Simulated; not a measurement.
# HO6HoSr2, PBE: a self-consistent calculation at fixed positions

Program: an electronic-structure code (development build), plane waves with its own PAW datasets. The cell is a known structure type with other elements put in, at an estimated volume. It was generated, and needn't be a real material.

## Input

Lengths are in Å, energies in eV and positions fractional. Keys for the starting density, mixing and convergence are left out.

```yaml
crystal:
  lattice:
    - [0.0, 4.066103, 4.066103]
    - [4.066103, 0.0, 4.066103]
    - [4.066103, 4.066103, 0.0]
  atoms:
    - { symbol: H, position: [0.0, 0.0, 0.0] }
    - { symbol: O, position: [0.75, 0.25, 0.25] }
    - { symbol: O, position: [0.25, 0.75, 0.25] }
    - { symbol: O, position: [0.25, 0.75, 0.75] }
    - { symbol: O, position: [0.75, 0.25, 0.75] }
    - { symbol: O, position: [0.25, 0.25, 0.75] }
    - { symbol: O, position: [0.75, 0.75, 0.25] }
    - { symbol: Ho, position: [0.5, 0.5, 0.5] }
    - { symbol: Sr, position: [0.25, 0.25, 0.25] }
    - { symbol: Sr, position: [0.75, 0.75, 0.75] }
kpoints:
  mp_grid: { grid: [4, 4, 4], shift: [0.0, 0.0, 0.0] }
magnetization:
  spin_polarized: false
scf:
  occupations: { method: cold, width: 0.0115 }
  lower_state_search: "off"
hamiltonian:
  pseudopotentials: { kind: paw }
  xc: pbe
basis:
  ecutwfc: 420
```

## Result

- Free energy: -21825.5751 eV per cell, -2182.5575 eV per atom (its zero depends on the PAW datasets)
- Energy extrapolated to zero smearing: -21825.5747 eV per cell
- Valence electrons: 78
- k-points at the start of the run: 8
- Spin: not polarised

Electrons near each atom are the smooth valence density's integral over a sphere (radii in Å: H 0.66, O 0.95, Ho 1.40, Sr 1.40). The spheres may overlap, only waves up to 11 Å⁻¹ are summed, and the values aren't ionic charges.

| Atom | Electrons |
|---|---|
| H 1 | 0.30 |
| O 2 | 5.51 |
| O 3 | 5.51 |
| O 4 | 5.51 |
| O 5 | 5.51 |
| O 6 | 5.51 |
| O 7 | 5.51 |
| Ho 8 | 20.03 |
| Sr 9 | 7.97 |
| Sr 10 | 7.97 |

Long-wave Fourier components of the smooth valence density, as its integral over the cell times exp(-iG·r), in electrons:

| h k l | d, Å | Re | Im |
|---|---|---|---|
| 0 0 1 | 4.695 | -16.3 | 0.00 |
| 0 1 0 | 4.695 | -16.3 | 0.00 |
| 1 0 0 | 4.695 | -16.3 | 0.00 |
| 1 1 1 | 4.695 | -16.3 | 0.00 |
| 0 1 1 | 4.066 | 14.6 | 0.00 |
| 1 0 1 | 4.066 | 14.6 | 0.00 |
| 1 1 0 | 4.066 | 14.6 | 0.00 |
| 0 1 -1 | 2.875 | 13.6 | 0.00 |
| 1 0 -1 | 2.875 | 13.6 | 0.00 |
| 1 1 2 | 2.875 | 13.6 | 0.00 |
| 1 -1 0 | 2.875 | 13.6 | 0.00 |
| 1 2 1 | 2.875 | 13.6 | 0.00 |
| 2 1 1 | 2.875 | 13.6 | 0.00 |
| 0 1 2 | 2.452 | -11.2 | 0.00 |

This state isn't known to be the ground state.
